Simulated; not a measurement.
# ScB2, a composed functional: a self-consistent calculation at fixed positions

Program: an electronic-structure code (development build), plane waves with its own PAW datasets. The cell is disordered. It was generated, and needn't be a real material.

## Input

Lengths are in Å, energies in eV and positions fractional. Keys for the starting density, mixing and convergence are left out.

```yaml
crystal:
  lattice:
    - [2.952067, -0.650725, -0.239575]
    - [0.3615, 3.789117, 0.063213]
    - [0.62965, 0.101987, 2.833564]
  atoms:
    - { symbol: Sc, position: [0.661122, 0.075401, 0.959025] }
    - { symbol: B, position: [0.053445, 0.774805, 0.438999] }
    - { symbol: B, position: [0.268798, 0.375996, 0.479049] }
kpoints:
  mp_grid: { grid: [6, 5, 6], shift: [0.5, 0.0, 0.5] }
magnetization:
  spin_polarized: false
scf:
  occupations: { method: methfessel_paxton, width: 0.0508 }
  lower_state_search: "off"
hamiltonian:
  pseudopotentials: { kind: paw }
  xc: { exchange: { b88: 0.5, rpbe: 0.5 }, correlation: lyp }
basis:
  ecutwfc: 420
```

## Result

- Free energy: -2452.2272 eV per cell, -817.4091 eV per atom (its zero depends on the PAW datasets)
- Energy extrapolated to zero smearing: -2452.2271 eV per cell
- Valence electrons: 17
- k-points at the start of the run: 90
- Spin: not polarised

Electrons near each atom are the smooth valence density's integral over a sphere (radii in Å: Sc 1.40, B 1.15). The spheres may overlap, only waves up to 11 Å⁻¹ are summed, and the values aren't ionic charges.

| Atom | Electrons |
|---|---|
| Sc 1 | 10.22 |
| B 2 | 2.89 |
| B 3 | 2.89 |

Long-wave Fourier components of the smooth valence density, as its integral over the cell times exp(-iG·r), in electrons:

| h k l | d, Å | Re | Im |
|---|---|---|---|
| 0 1 0 | 3.763 | 5.75 | -2.95 |
| 1 0 0 | 2.981 | -2.19 | 3.51 |
| 0 0 1 | 2.870 | 3.42 | 0.90 |
| 1 -1 0 | 2.505 | -4.02 | 2.40 |
| 0 1 1 | 2.386 | 5.85 | -1.28 |
| 1 0 1 | 2.225 | -4.13 | 3.89 |
| 1 1 0 | 2.199 | -0.50 | 5.92 |
| 0 1 -1 | 2.190 | 3.57 | -3.21 |
| 1 -1 1 | 1.941 | -4.20 | 1.21 |
| 1 0 -1 | 1.940 | -1.36 | 4.39 |
| 1 1 1 | 1.890 | -0.98 | 2.76 |
| 0 2 0 | 1.882 | 1.89 | -2.62 |
| 1 -1 -1 | 1.837 | -2.62 | 2.67 |
| 1 -2 0 | 1.696 | -3.23 | 0.21 |

This state isn't known to be the ground state.
